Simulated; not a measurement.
# Li6Tb2Si4, PBE +U: a self-consistent calculation at fixed positions

Program: an electronic-structure code (development build), plane waves with its own PAW datasets. The cell is a known structure type with other elements put in, at an estimated volume. It was generated, and needn't be a real material.

## Input

Lengths are in Å, energies in eV and positions fractional. Keys for the starting density, mixing and convergence are left out.

```yaml
crystal:
  lattice:
    - [2.08948977, 3.61910542, 0.0]
    - [-2.08948977, 3.61910542, 6.61603065]
    - [4.17897954, 0.0, 6.61603065]
  atoms:
    - { symbol: Li, position: [0.1765, 0.4902, 0.1568] }
    - { symbol: Li, position: [0.6765, 0.9902, 0.6568] }
    - { symbol: Li, position: [0.3235, 0.0098, 0.3432] }
    - { symbol: Li, position: [0.8235, 0.5098, 0.8432] }
    - { symbol: Li, position: [0.25, 0.75, 0.75] }
    - { symbol: Li, position: [0.75, 0.25, 0.25] }
    - { symbol: Tb, position: [0.0, 0.0, 0.0], spin: 6.0 }
    - { symbol: Tb, position: [0.5, 0.5, 0.5], spin: 6.0 }
    - { symbol: Si, position: [0.37754, 0.28916, 0.95576] }
    - { symbol: Si, position: [0.87754, 0.78916, 0.45576] }
    - { symbol: Si, position: [0.12246, 0.21084, 0.54424] }
    - { symbol: Si, position: [0.62246, 0.71084, 0.04424] }
kpoints:
  mp_grid: { grid: [5, 3, 3], shift: [0.5, 0.0, 0.0] }
magnetization:
  spin_polarized: true
scf:
  occupations: { method: methfessel_paxton, width: 0.0124 }
hamiltonian:
  pseudopotentials: { kind: paw }
  xc: pbe
  hubbard:
    projectors: all-electron-ortho-atomic
    sites: [{ species: Tb, l: f, u_eff: 4.92 }]
basis:
  ecutwfc: 420
```

## Result

- Free energy: -23661.9088 eV per cell, -1971.8257 eV per atom (its zero depends on the PAW datasets)
- Energy extrapolated to zero smearing: -23661.9089 eV per cell
- Valence electrons: 72
- k-points at the start of the run: 23
- Spin: collinear
- Total spin moment of the cell: about 13.1 μB

Electrons near each atom are the smooth valence density's integral over a sphere (radii in Å: Li 1.40, Tb 1.40, Si 1.40). The spheres may overlap, only waves up to 11 Å⁻¹ are summed, and the values aren't ionic charges. The spin moments are the program's own, from other spheres that don't overlap.

| Atom | Electrons | Spin moment, μB |
|---|---|---|
| Li 1 | 3.05 | 0.01 |
| Li 2 | 3.05 | 0.01 |
| Li 3 | 3.05 | 0.01 |
| Li 4 | 3.05 | 0.01 |
| Li 5 | 2.79 | 0.00 |
| Li 6 | 2.79 | 0.00 |
| Tb 7 | 16.76 | 6.09 |
| Tb 8 | 16.76 | 6.09 |
| Si 9 | 3.24 | 0.05 |
| Si 10 | 3.24 | 0.05 |
| Si 11 | 3.24 | 0.05 |
| Si 12 | 3.24 | 0.05 |

Long-wave Fourier components of the smooth valence density, as its integral over the cell times exp(-iG·r), in electrons:

| h k l | d, Å | Re | Im |
|---|---|---|---|
| 0 1 1 | 6.616 | 22.3 | 0.00 |
| 1 0 1 | 3.619 | 22.7 | 0.00 |
| 1 1 0 | 3.619 | 22.7 | 0.00 |
| 0 1 -1 | 3.619 | 22.7 | 0.00 |
| 0 2 2 | 3.308 | 20.6 | 0.00 |
| 1 1 2 | 3.175 | 23.3 | 0.00 |
| 1 2 1 | 3.175 | 21.3 | 0.00 |
| 1 -1 0 | 3.175 | 21.3 | 0.00 |
| 1 0 -1 | 3.175 | 23.3 | 0.00 |
| 0 2 0 | 3.175 | 23.3 | 0.00 |
| 0 0 2 | 3.175 | 21.3 | 0.00 |
| 1 2 3 | 2.442 | 18.4 | 0.00 |
| 1 3 2 | 2.442 | 29.9 | 0.00 |
| 1 -2 -1 | 2.442 | 29.9 | 0.00 |

This state isn't known to be the ground state. An open f shell has many self-consistent states, and a run often ends in a higher one.
